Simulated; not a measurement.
# Ag2YErF, r2SCAN: a self-consistent calculation at fixed positions

Program: an electronic-structure code (development build), plane waves with its own PAW datasets. The cell is a crystal's, with a point defect. It was generated, and needn't be a real material.

## Input

Lengths are in Å, energies in eV and positions fractional. Keys for the starting density, mixing and convergence are left out.

```yaml
crystal:
  lattice:
    - [0.015838, 3.721068, 3.729577]
    - [3.609745, 0.128441, 3.616974]
    - [3.632268, 3.630987, 0.105918]
  atoms:
    - { symbol: Ag, position: [0.251874, 0.252753, 0.225128] }
    - { symbol: Ag, position: [0.737856, 0.733722, 0.786691] }
    - { symbol: "Y", position: [0.970442, 0.020104, 0.998129] }
    - { symbol: Er, position: [0.495624, 0.499549, 0.474469] }
    - { symbol: F, position: [0.923797, 0.434422, 0.044222] }
kpoints:
  mp_grid: { grid: [4, 5, 5], shift: [0.0, 0.5, 0.0] }
magnetization:
  spin_polarized: false
scf:
  occupations: { method: fermi_dirac, width: 0.0308 }
  lower_state_search: standard
hamiltonian:
  pseudopotentials: { kind: paw }
  xc: r2scan
basis:
  ecutwfc: 500
```

## Result

- Free energy: -31970.4839 eV per cell, -6394.0968 eV per atom (its zero depends on the PAW datasets)
- Energy extrapolated to zero smearing: -31970.4410 eV per cell
- Valence electrons: 78
- k-points at the start of the run: 51
- Spin: not polarised

Electrons near each atom are the smooth valence density's integral over a sphere (radii in Å: Ag 1.40, Y 1.40, Er 1.40, F 0.96). The spheres may overlap, only waves up to 11 Å⁻¹ are summed, and the values aren't ionic charges.

| Atom | Electrons |
|---|---|
| Ag 1 | 18.41 |
| Ag 2 | 19.29 |
| Y 3 | 8.92 |
| Er 4 | 20.07 |
| F 5 | 7.21 |

Long-wave Fourier components of the smooth valence density, as its integral over the cell times exp(-iG·r), in electrons:

| h k l | d, Å | Re | Im |
|---|---|---|---|
| 1 1 1 | 4.269 | -17.4 | -6.37 |
| 1 0 0 | 4.245 | -6.50 | 3.59 |
| 0 0 1 | 4.106 | 1.48 | -4.57 |
| 0 1 0 | 4.072 | -17.3 | -3.45 |
| 1 1 0 | 3.615 | -9.33 | -5.69 |
| 0 1 1 | 3.613 | -11.7 | 1.00 |
| 1 0 1 | 3.607 | -0.71 | 5.46 |
| 2 1 1 | 2.634 | 37.7 | 1.06 |
| 1 1 2 | 2.566 | 33.1 | 3.23 |
| 1 0 -1 | 2.559 | 42.1 | 3.83 |
| 1 2 1 | 2.553 | 41.5 | 8.16 |
| 1 -1 0 | 2.539 | 34.0 | 1.11 |
| 0 1 -1 | 2.480 | 33.6 | -4.09 |
| 2 1 2 | 2.219 | -5.89 | -6.52 |

This state isn't known to be the ground state.
